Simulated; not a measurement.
# Si2Rh6Dy2, PBE: a self-consistent calculation at fixed positions

Program: an electronic-structure code (development build), plane waves with its own PAW datasets. The cell is a known structure type with other elements put in, at an estimated volume. It was generated, and needn't be a real material.

## Input

Lengths are in Å, energies in eV and positions fractional. Keys for the starting density, mixing and convergence are left out.

```yaml
crystal:
  lattice:
    - [4.33310086, 4.33310086, 0.0]
    - [4.33310086, -4.33310086, 0.0]
    - [0.0, 0.0, 4.33310086]
  atoms:
    - { symbol: Si, position: [0.0, 0.5, 0.5] }
    - { symbol: Si, position: [0.5, 0.0, 0.5] }
    - { symbol: Rh, position: [0.25, 0.75, 0.5] }
    - { symbol: Rh, position: [0.75, 0.25, 0.5] }
    - { symbol: Rh, position: [0.25, 0.25, 0.5] }
    - { symbol: Rh, position: [0.75, 0.75, 0.5] }
    - { symbol: Rh, position: [0.0, 0.5, 0.0] }
    - { symbol: Rh, position: [0.5, 0.0, 0.0] }
    - { symbol: Dy, position: [0.0, 0.0, 0.0] }
    - { symbol: Dy, position: [0.5, 0.5, 0.0] }
kpoints:
  mp_grid: { grid: [3, 3, 4], shift: [0.0, 0.0, 0.5] }
magnetization:
  spin_polarized: true
scf:
  occupations: { method: fermi_dirac }
hamiltonian:
  pseudopotentials: { kind: paw }
  xc: pbe
basis:
  ecutwfc: 420
```

## Result

- Free energy: -60905.0665 eV per cell, -6090.5066 eV per atom (its zero depends on the PAW datasets)
- Energy extrapolated to zero smearing: -60904.8631 eV per cell
- Valence electrons: 150
- k-points at the start of the run: 18 (the crystal's symmetry wasn't imposed)
- Spin: collinear
- Total spin moment of the cell: about 9.7 μB

Electrons near each atom are the smooth valence density's integral over a sphere (radii in Å: Si 1.40, Rh 1.40, Dy 1.40). The spheres may overlap, only waves up to 11 Å⁻¹ are summed, and the values aren't ionic charges. The spin moments are the program's own, from other spheres that don't overlap.

| Atom | Electrons | Spin moment, μB |
|---|---|---|
| Si 1 | 5.53 | 0.00 |
| Si 2 | 5.53 | 0.00 |
| Rh 3 | 16.58 | 0.01 |
| Rh 4 | 16.58 | 0.01 |
| Rh 5 | 16.58 | 0.01 |
| Rh 6 | 16.58 | 0.01 |
| Rh 7 | 16.58 | 0.01 |
| Rh 8 | 16.58 | 0.01 |
| Dy 9 | 17.78 | 4.78 |
| Dy 10 | 17.78 | 4.78 |

Long-wave Fourier components of the smooth valence density, as its integral over the cell times exp(-iG·r), in electrons:

| h k l | d, Å | Re | Im |
|---|---|---|---|
| 0 0 1 | 4.333 | -0.38 | 0.00 |
| 1 1 0 | 4.333 | -0.40 | 0.00 |
| 1 -1 0 | 4.333 | -0.40 | 0.00 |
| 0 2 0 | 3.064 | 5.88 | 0.00 |
| 1 1 1 | 3.064 | 5.90 | 0.00 |
| 1 1 -1 | 3.064 | 5.90 | 0.00 |
| 1 -1 1 | 3.064 | 5.90 | 0.00 |
| 1 -1 -1 | 3.064 | 5.90 | 0.00 |
| 2 0 0 | 3.064 | 5.88 | 0.00 |
| 0 2 1 | 2.502 | 74.3 | 0.00 |
| 0 2 -1 | 2.502 | 74.3 | 0.00 |
| 2 0 1 | 2.502 | 74.3 | 0.00 |
| 2 0 -1 | 2.502 | 74.3 | 0.00 |
| 0 0 2 | 2.167 | 64.2 | 0.00 |

This state isn't known to be the ground state. An open f shell has many self-consistent states, and a run often ends in a higher one.
